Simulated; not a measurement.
# Se6O4, r2SCAN: a self-consistent calculation at fixed positions

Program: an electronic-structure code (development build), plane waves with its own PAW datasets. The cell is a known structure type with other elements put in, then strained and with its atoms displaced. It was generated, and needn't be a real material.

## Input

Lengths are in Å, energies in eV and positions fractional. Keys for the starting density, mixing and convergence are left out.

```yaml
crystal:
  lattice:
    - [2.897751, -1.988459, -5.05187]
    - [-2.894537, 5.434496, 0.032698]
    - [3.646372, 1.938776, 5.013637]
  atoms:
    - { symbol: Se, position: [0.492205, 0.960548, 0.737143] }
    - { symbol: Se, position: [0.775333, 0.556446, 0.731483] }
    - { symbol: Se, position: [0.199334, 0.21453, 0.784311] }
    - { symbol: Se, position: [0.478092, 0.057784, 0.225968] }
    - { symbol: Se, position: [0.170258, 0.409701, 0.234867] }
    - { symbol: Se, position: [0.808841, 0.771302, 0.22613] }
    - { symbol: O, position: [0.671806, 0.321139, 0.052631] }
    - { symbol: O, position: [0.311667, 0.143729, 0.450892] }
    - { symbol: O, position: [0.306079, 0.658327, 0.956121] }
    - { symbol: O, position: [0.723404, 0.871299, 0.541371] }
kpoints:
  mp_grid: { grid: [4, 4, 4], shift: [0.0, 0.5, 0.0] }
magnetization:
  spin_polarized: false
scf:
  occupations: { method: fermi_dirac }
  lower_state_search: "off"
hamiltonian:
  pseudopotentials: { kind: paw }
  xc: r2scan
basis:
  ecutwfc: 500
```

## Result

- Free energy: -35123.2556 eV per cell, -3512.3256 eV per atom (its zero depends on the PAW datasets)
- Energy extrapolated to zero smearing: -35123.1275 eV per cell
- Valence electrons: 120
- k-points at the start of the run: 32
- Spin: not polarised

Electrons near each atom are the smooth valence density's integral over a sphere (radii in Å: Se 1.40, O 0.95). The spheres may overlap, only waves up to 11 Å⁻¹ are summed, and the values aren't ionic charges.

| Atom | Electrons |
|---|---|
| Se 1 | 14.54 |
| Se 2 | 14.53 |
| Se 3 | 14.60 |
| Se 4 | 14.59 |
| Se 5 | 14.54 |
| Se 6 | 14.51 |
| O 7 | 5.43 |
| O 8 | 5.40 |
| O 9 | 5.34 |
| O 10 | 5.38 |

Long-wave Fourier components of the smooth valence density, as its integral over the cell times exp(-iG·r), in electrons:

| h k l | d, Å | Re | Im |
|---|---|---|---|
| 0 0 1 | 5.469 | 5.66 | -0.58 |
| 1 -1 0 | 5.094 | 4.55 | -5.82 |
| 0 1 0 | 5.036 | 8.16 | -4.47 |
| 1 0 -1 | 5.029 | 0.92 | 0.04 |
| 1 -1 -1 | 4.471 | -15.3 | 1.24 |
| 1 0 0 | 4.454 | -15.7 | -1.21 |
| 0 1 -1 | 4.450 | -10.2 | -3.28 |
| 1 -1 1 | 3.263 | 0.16 | 1.91 |
| 0 1 1 | 3.240 | -7.17 | -2.24 |
| 1 0 -2 | 3.235 | -14.4 | -3.23 |
| 1 -2 0 | 3.078 | -11.3 | -3.75 |
| 2 -1 -1 | 3.077 | -11.4 | -1.21 |
| 1 1 -1 | 3.044 | -18.1 | -3.05 |
| 1 0 1 | 2.793 | -1.00 | -7.00 |

This state isn't known to be the ground state.
